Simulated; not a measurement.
# NaSe, r2SCAN: a self-consistent calculation at fixed positions

Program: an electronic-structure code (development build), plane waves with its own PAW datasets. The cell is a known structure type with other elements put in, at an estimated volume. It was generated, and needn't be a real material.

## Input

Lengths are in Å, energies in eV and positions fractional. Keys for the starting density, mixing and convergence are left out.

```yaml
crystal:
  lattice:
    - [0.0, 2.845195, 2.845195]
    - [2.845195, 0.0, 2.845195]
    - [2.845195, 2.845195, 0.0]
  atoms:
    - { symbol: Na, position: [0.0, 0.0, 0.0] }
    - { symbol: Se, position: [0.5, 0.5, 0.5] }
kpoints:
  mp_grid: { grid: [6, 6, 6], shift: [0.0, 0.0, 0.0] }
magnetization:
  spin_polarized: false
scf:
  occupations: { method: gaussian, width: 0.0477 }
  lower_state_search: "off"
hamiltonian:
  pseudopotentials: { kind: paw }
  xc: r2scan
basis:
  ecutwfc: 500
```

## Result

- Free energy: -6967.7444 eV per cell, -3483.8722 eV per atom (its zero depends on the PAW datasets)
- Energy extrapolated to zero smearing: -6967.7427 eV per cell
- Valence electrons: 25
- k-points at the start of the run: 16
- Spin: not polarised

Electrons near each atom are the smooth valence density's integral over a sphere (radii in Å: Na 1.40, Se 1.40). The spheres may overlap, only waves up to 11 Å⁻¹ are summed, and the values aren't ionic charges.

| Atom | Electrons |
|---|---|
| Na 1 | 8.31 |
| Se 2 | 14.86 |

Long-wave Fourier components of the smooth valence density, as its integral over the cell times exp(-iG·r), in electrons:

| h k l | d, Å | Re | Im |
|---|---|---|---|
| 0 0 1 | 3.285 | -4.61 | 0.00 |
| 0 1 0 | 3.285 | -4.61 | 0.00 |
| 1 0 0 | 3.285 | -4.61 | 0.00 |
| 1 1 1 | 3.285 | -4.61 | 0.00 |
| 0 1 1 | 2.845 | 17.0 | 0.00 |
| 1 0 1 | 2.845 | 17.0 | 0.00 |
| 1 1 0 | 2.845 | 17.0 | 0.00 |
| 0 1 -1 | 2.012 | 13.2 | 0.00 |
| 1 0 -1 | 2.012 | 13.2 | 0.00 |
| 1 1 2 | 2.012 | 13.2 | 0.00 |
| 1 -1 0 | 2.012 | 13.2 | 0.00 |
| 1 2 1 | 2.012 | 13.2 | 0.00 |
| 2 1 1 | 2.012 | 13.2 | 0.00 |
| 0 1 2 | 1.716 | -1.91 | 0.00 |

This state isn't known to be the ground state.
